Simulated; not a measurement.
# Cs2SnF6, revPBE: a self-consistent calculation at fixed positions

Program: an electronic-structure code (development build), plane waves with its own PAW datasets. The cell is a known structure type with other elements put in, at an estimated volume. It was generated, and needn't be a real material.

## Input

Lengths are in Å, energies in eV and positions fractional. Keys for the starting density, mixing and convergence are left out.

```yaml
crystal:
  lattice:
    - [0.0, 4.457547, 4.457547]
    - [4.457547, 0.0, 4.457547]
    - [4.457547, 4.457547, 0.0]
  atoms:
    - { symbol: Cs, position: [0.25, 0.25, 0.25] }
    - { symbol: Cs, position: [0.75, 0.75, 0.75] }
    - { symbol: Sn, position: [0.0, 0.0, 0.0] }
    - { symbol: F, position: [0.76, 0.24, 0.24] }
    - { symbol: F, position: [0.24, 0.76, 0.24] }
    - { symbol: F, position: [0.24, 0.76, 0.76] }
    - { symbol: F, position: [0.76, 0.24, 0.76] }
    - { symbol: F, position: [0.24, 0.24, 0.76] }
    - { symbol: F, position: [0.76, 0.76, 0.24] }
kpoints:
  mp_grid: { grid: [4, 4, 4], shift: [0.0, 0.0, 0.0] }
magnetization:
  spin_polarized: false
scf:
  occupations: { method: fermi_dirac }
  lower_state_search: "off"
hamiltonian:
  pseudopotentials: { kind: paw }
  xc: revpbe
basis:
  ecutwfc: 420
```

## Result

- Free energy: -22251.5664 eV per cell, -2472.3963 eV per atom (its zero depends on the PAW datasets)
- Energy extrapolated to zero smearing: -22251.5664 eV per cell
- Valence electrons: 74
- k-points at the start of the run: 8
- Spin: not polarised

Electrons near each atom are the smooth valence density's integral over a sphere (radii in Å: Cs 1.40, Sn 1.40, F 0.96). The spheres may overlap, only waves up to 11 Å⁻¹ are summed, and the values aren't ionic charges.

| Atom | Electrons |
|---|---|
| Cs 1 | 6.73 |
| Cs 2 | 6.73 |
| Sn 3 | 12.13 |
| F 4 | 6.66 |
| F 5 | 6.66 |
| F 6 | 6.66 |
| F 7 | 6.66 |
| F 8 | 6.66 |
| F 9 | 6.66 |

Long-wave Fourier components of the smooth valence density, as the integral over the cell of the density times exp(-iG·r), in electrons:

| h k l | d, Å | Re | Im |
|---|---|---|---|
| 0 0 1 | 5.147 | 13.3 | 0.00 |
| 0 1 0 | 5.147 | 13.3 | 0.00 |
| 1 0 0 | 5.147 | 13.3 | 0.00 |
| 1 1 1 | 5.147 | 13.3 | 0.00 |
| 0 1 1 | 4.457 | 12.5 | 0.00 |
| 1 0 1 | 4.457 | 12.5 | 0.00 |
| 1 1 0 | 4.457 | 12.5 | 0.00 |
| 0 1 -1 | 3.152 | 3.83 | 0.00 |
| 1 0 -1 | 3.152 | 3.83 | 0.00 |
| 1 1 2 | 3.152 | 3.83 | 0.00 |
| 1 -1 0 | 3.152 | 3.83 | 0.00 |
| 1 2 1 | 3.152 | 3.83 | 0.00 |
| 2 1 1 | 3.152 | 3.83 | 0.00 |
| 0 1 2 | 2.688 | 6.66 | 0.00 |

This state isn't known to be the ground state.
